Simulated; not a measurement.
# Na2In2S4O2, a composed functional: a self-consistent calculation at fixed positions

Program: an electronic-structure code (development build), plane waves with its own PAW datasets. The cell is a known structure type with other elements put in, then strained and with its atoms displaced. It was generated, and needn't be a real material.

## Input

Lengths are in Å, energies in eV and positions fractional. Keys for the starting density, mixing and convergence are left out.

```yaml
crystal:
  lattice:
    - [3.884996, -0.01934, -0.036872]
    - [-0.019267, 3.903395, -0.022837]
    - [-0.114583, -0.071238, 12.386602]
  atoms:
    - { symbol: Na, position: [0.26987, 0.237391, 0.100527] }
    - { symbol: Na, position: [0.705319, 0.773113, 0.900148] }
    - { symbol: In, position: [0.229716, 0.233333, 0.598971] }
    - { symbol: In, position: [0.776016, 0.745508, 0.379135] }
    - { symbol: S, position: [0.25864, 0.228364, 0.415719] }
    - { symbol: S, position: [0.75992, 0.716951, 0.583501] }
    - { symbol: S, position: [0.238942, 0.247903, 0.784001] }
    - { symbol: S, position: [0.745071, 0.754776, 0.193193] }
    - { symbol: O, position: [0.734341, 0.244473, 0.991584] }
    - { symbol: O, position: [0.238061, 0.753366, 0.006559] }
kpoints:
  mp_grid: { grid: [5, 5, 2], shift: [0.0, 0.5, 0.5] }
magnetization:
  spin_polarized: false
scf:
  occupations: { method: fermi_dirac }
  lower_state_search: "off"
hamiltonian:
  pseudopotentials: { kind: paw }
  xc: { exchange: { b88: 0.14, rpbe: 0.86 }, correlation: vwn5 }
basis:
  ecutwfc: 420
```

## Result

- Free energy: -19170.0153 eV per cell, -1917.0015 eV per atom (its zero depends on the PAW datasets)
- Energy extrapolated to zero smearing: -19169.8006 eV per cell
- Valence electrons: 80
- k-points at the start of the run: 25
- Spin: not polarised

Electrons near each atom are the smooth valence density's integral over a sphere (radii in Å: Na 1.40, In 1.40, S 1.32, O 0.95). The spheres may overlap, only waves up to 11 Å⁻¹ are summed, and the values aren't ionic charges.

| Atom | Electrons |
|---|---|
| Na 1 | 8.44 |
| Na 2 | 8.44 |
| In 3 | 11.69 |
| In 4 | 11.52 |
| S 5 | 5.54 |
| S 6 | 5.44 |
| S 7 | 5.22 |
| S 8 | 5.23 |
| O 9 | 5.34 |
| O 10 | 5.33 |

Long-wave Fourier components of the smooth valence density, as its integral over the cell times exp(-iG·r), in electrons:

| h k l | d, Å | Re | Im |
|---|---|---|---|
| 0 0 1 | 12.384 | 0.24 | -1.06 |
| 0 0 2 | 6.192 | 17.0 | -0.52 |
| 0 0 3 | 4.128 | 8.65 | 0.80 |
| 0 1 0 | 3.903 | 2.52 | -0.06 |
| 1 0 0 | 3.884 | -0.24 | -0.27 |
| 0 1 -1 | 3.735 | -5.23 | 0.89 |
| 1 0 -1 | 3.726 | -10.0 | 1.56 |
| 0 1 1 | 3.710 | 7.74 | 1.52 |
| 1 0 1 | 3.687 | 1.08 | 0.62 |
| 0 1 -2 | 3.320 | 20.2 | -1.97 |
| 1 0 -2 | 3.319 | 20.1 | -0.84 |
| 0 1 2 | 3.284 | -18.6 | -1.37 |
| 1 0 2 | 3.263 | -21.4 | -2.63 |
| 0 0 4 | 3.096 | -16.4 | -2.88 |

This state isn't known to be the ground state.
